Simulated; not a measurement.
# Ba4As23Cr4, r2SCAN: a self-consistent calculation at fixed positions

Program: an electronic-structure code (development build), plane waves with its own PAW datasets. The cell is a crystal's, with a point defect. It was generated, and needn't be a real material.

## Input

Lengths are in Å, energies in eV and positions fractional. Keys for the starting density, mixing and convergence are left out.

```yaml
crystal:
  lattice:
    - [8.930821, 4.963058, 5.680911]
    - [-4.414863, 2.455758, 2.785521]
    - [0.00591, -9.888069, 5.637978]
  atoms:
    - { symbol: Ba, position: [0.250172, 0.500682, 0.254434] }
    - { symbol: Ba, position: [0.248985, 0.495433, 0.7469] }
    - { symbol: Ba, position: [0.746948, 0.49531, 0.249049] }
    - { symbol: Ba, position: [0.75255, 0.498248, 0.750428] }
    - { symbol: As, position: [0.129165, 0.898952, 0.13347] }
    - { symbol: As, position: [0.134051, 0.90307, 0.62853] }
    - { symbol: As, position: [0.630144, 0.907469, 0.132306] }
    - { symbol: As, position: [0.631307, 0.899692, 0.628743] }
    - { symbol: As, position: [0.128495, 0.254477, 0.445259] }
    - { symbol: As, position: [0.130769, 0.259634, 0.944733] }
    - { symbol: As, position: [0.628994, 0.257219, 0.452669] }
    - { symbol: As, position: [0.630199, 0.258545, 0.949996] }
    - { symbol: As, position: [0.451088, 0.262821, 0.128573] }
    - { symbol: As, position: [0.451136, 0.264291, 0.630842] }
    - { symbol: As, position: [0.948139, 0.261033, 0.129538] }
    - { symbol: As, position: [0.948624, 0.258541, 0.628885] }
    - { symbol: As, position: [0.370369, 0.112055, 0.368714] }
    - { symbol: As, position: [0.36833, 0.10527, 0.869731] }
    - { symbol: As, position: [0.869181, 0.098431, 0.36889] }
    - { symbol: As, position: [0.051671, 0.738839, 0.369699] }
    - { symbol: As, position: [0.048844, 0.736393, 0.869844] }
    - { symbol: As, position: [0.548959, 0.7385, 0.367489] }
    - { symbol: As, position: [0.550338, 0.741556, 0.872749] }
    - { symbol: As, position: [0.369369, 0.740592, 0.053312] }
    - { symbol: As, position: [0.36685, 0.740656, 0.551016] }
    - { symbol: As, position: [0.870563, 0.741663, 0.054599] }
    - { symbol: As, position: [0.86969, 0.739197, 0.550835] }
    - { symbol: Cr, position: [0.000498, 0.996743, 0.002267] }
    - { symbol: Cr, position: [1.5e-05, 0.003445, 0.50057] }
    - { symbol: Cr, position: [0.500035, 9.5e-05, 0.000576] }
    - { symbol: Cr, position: [0.501973, 0.007091, 0.498154] }
kpoints:
  mp_grid: { grid: [2, 3, 2], shift: [0.0, 0.0, 0.5] }
magnetization:
  spin_polarized: false
scf:
  occupations: { method: fermi_dirac }
  lower_state_search: "off"
hamiltonian:
  pseudopotentials: { kind: paw }
  xc: r2scan
basis:
  ecutwfc: 500
```

## Result

- Free energy: -149264.2045 eV per cell, -4814.9743 eV per atom (its zero depends on the PAW datasets)
- Energy extrapolated to zero smearing: -149263.8262 eV per cell
- Valence electrons: 441
- k-points at the start of the run: 6
- Spin: not polarised

Electrons near each atom are the smooth valence density's integral over a sphere (radii in Å: Ba 1.40, As 1.40, Cr 1.40). The spheres may overlap, only waves up to 11 Å⁻¹ are summed, and the values aren't ionic charges.

| Atom | Electrons |
|---|---|
| Ba 1 | 7.42 |
| Ba 2 | 7.42 |
| Ba 3 | 7.41 |
| Ba 4 | 7.38 |
| As 5 | 14.00 |
| As 6 | 14.00 |
| As 7 | 14.03 |
| As 8 | 13.99 |
| As 9 | 14.11 |
| As 10 | 14.01 |
| As 11 | 14.20 |
| As 12 | 14.09 |
| As 13 | 14.04 |
| As 14 | 14.01 |
| As 15 | 14.01 |
| As 16 | 14.05 |
| As 17 | 13.99 |
| As 18 | 13.97 |
| As 19 | 14.00 |
| As 20 | 14.00 |
| As 21 | 14.02 |
| As 22 | 14.01 |
| As 23 | 14.04 |
| As 24 | 14.05 |
| As 25 | 14.00 |
| As 26 | 14.10 |
| As 27 | 14.06 |
| Cr 28 | 14.68 |
| Cr 29 | 15.11 |
| Cr 30 | 15.14 |
| Cr 31 | 15.10 |

Long-wave Fourier components of the smooth valence density, as its integral over the cell times exp(-iG·r), in electrons:

| h k l | d, Å | Re | Im |
|---|---|---|---|
| 1 0 0 | 11.385 | -9.92 | -10.5 |
| 0 0 1 | 11.151 | -10.5 | -12.1 |
| 1 0 -1 | 8.658 | -14.7 | 0.33 |
| 1 0 1 | 7.418 | 0.71 | -12.9 |
| 2 0 0 | 5.693 | 92.6 | -13.5 |
| 0 1 0 | 5.616 | 82.1 | 5.06 |
| 0 0 2 | 5.575 | 91.5 | -13.6 |
| 1 -1 0 | 5.463 | -1.17 | -13.6 |
| 2 0 -1 | 5.418 | -7.34 | -7.22 |
| 0 1 -1 | 5.364 | -2.67 | 14.5 |
| 1 0 -2 | 5.341 | -11.5 | 10.0 |
| 1 -1 1 | 5.065 | 7.56 | -9.74 |
| 2 0 1 | 4.782 | 10.6 | -8.62 |
| 1 -1 -1 | 4.761 | -11.0 | -7.41 |

This state isn't known to be the ground state.
